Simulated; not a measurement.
# Mg2ZnTe4, BLYP: a self-consistent calculation at fixed positions

Program: an electronic-structure code (development build), plane waves with its own PAW datasets. The cell is a known structure type with other elements put in, at an estimated volume. It was generated, and needn't be a real material.

## Input

Lengths are in Å, energies in eV and positions fractional. Keys for the starting density, mixing and convergence are left out.

```yaml
crystal:
  lattice:
    - [0.0, 5.996962, 0.0]
    - [5.996962, 0.0, 0.0]
    - [2.998481, 2.998481, -6.107453]
  atoms:
    - { symbol: Mg, position: [0.5, 0.5, 0.0] }
    - { symbol: Zn, position: [0.0, 0.0, 0.0] }
    - { symbol: Mg, position: [0.75, 0.25, 0.5] }
    - { symbol: Te, position: [0.375, 0.375, 0.75] }
    - { symbol: Te, position: [0.625, 0.125, 0.25] }
    - { symbol: Te, position: [0.875, 0.875, 0.75] }
    - { symbol: Te, position: [0.125, 0.625, 0.25] }
kpoints:
  mp_grid: { grid: [4, 4, 3], shift: [0.0, 0.0, 0.5] }
magnetization:
  spin_polarized: false
scf:
  occupations: { method: cold, width: 0.0132 }
  lower_state_search: "off"
hamiltonian:
  pseudopotentials: { kind: paw }
  xc: blyp
basis:
  ecutwfc: 420
```

## Result

- Free energy: -35173.5471 eV per cell, -5024.7924 eV per atom (its zero depends on the PAW datasets)
- Energy extrapolated to zero smearing: -35173.5471 eV per cell
- Valence electrons: 96
- k-points at the start of the run: 26
- Spin: not polarised

Electrons near each atom are the smooth valence density's integral over a sphere (radii in Å: Mg 1.40, Zn 1.40, Te 1.40). The spheres may overlap, only waves up to 11 Å⁻¹ are summed, and the values aren't ionic charges.

| Atom | Electrons |
|---|---|
| Mg 1 | 9.25 |
| Zn 2 | 11.33 |
| Mg 3 | 9.23 |
| Te 4 | 14.24 |
| Te 5 | 14.24 |
| Te 6 | 14.24 |
| Te 7 | 14.24 |

Long-wave Fourier components of the smooth valence density, as its integral over the cell times exp(-iG·r), in electrons:

| h k l | d, Å | Re | Im |
|---|---|---|---|
| 0 0 1 | 6.107 | 10.8 | 0.00 |
| 0 1 0 | 5.383 | 1.85 | -8.61 |
| 1 0 0 | 5.383 | 1.86 | 8.61 |
| 0 1 1 | 5.383 | 1.85 | 8.61 |
| 1 0 1 | 5.383 | 1.85 | -8.61 |
| 1 1 1 | 4.240 | 9.74 | 0.00 |
| 1 -1 0 | 4.240 | 9.74 | 0.00 |
| 1 1 0 | 3.483 | 24.2 | 42.5 |
| 1 -1 1 | 3.483 | 24.2 | 42.5 |
| 1 -1 -1 | 3.483 | 24.2 | -42.5 |
| 1 1 2 | 3.483 | 24.2 | -42.5 |
| 0 1 -1 | 3.369 | 1.46 | 7.40 |
| 1 0 -1 | 3.369 | 1.46 | -7.40 |
| 0 1 2 | 3.369 | 1.46 | -7.40 |

This state isn't known to be the ground state.
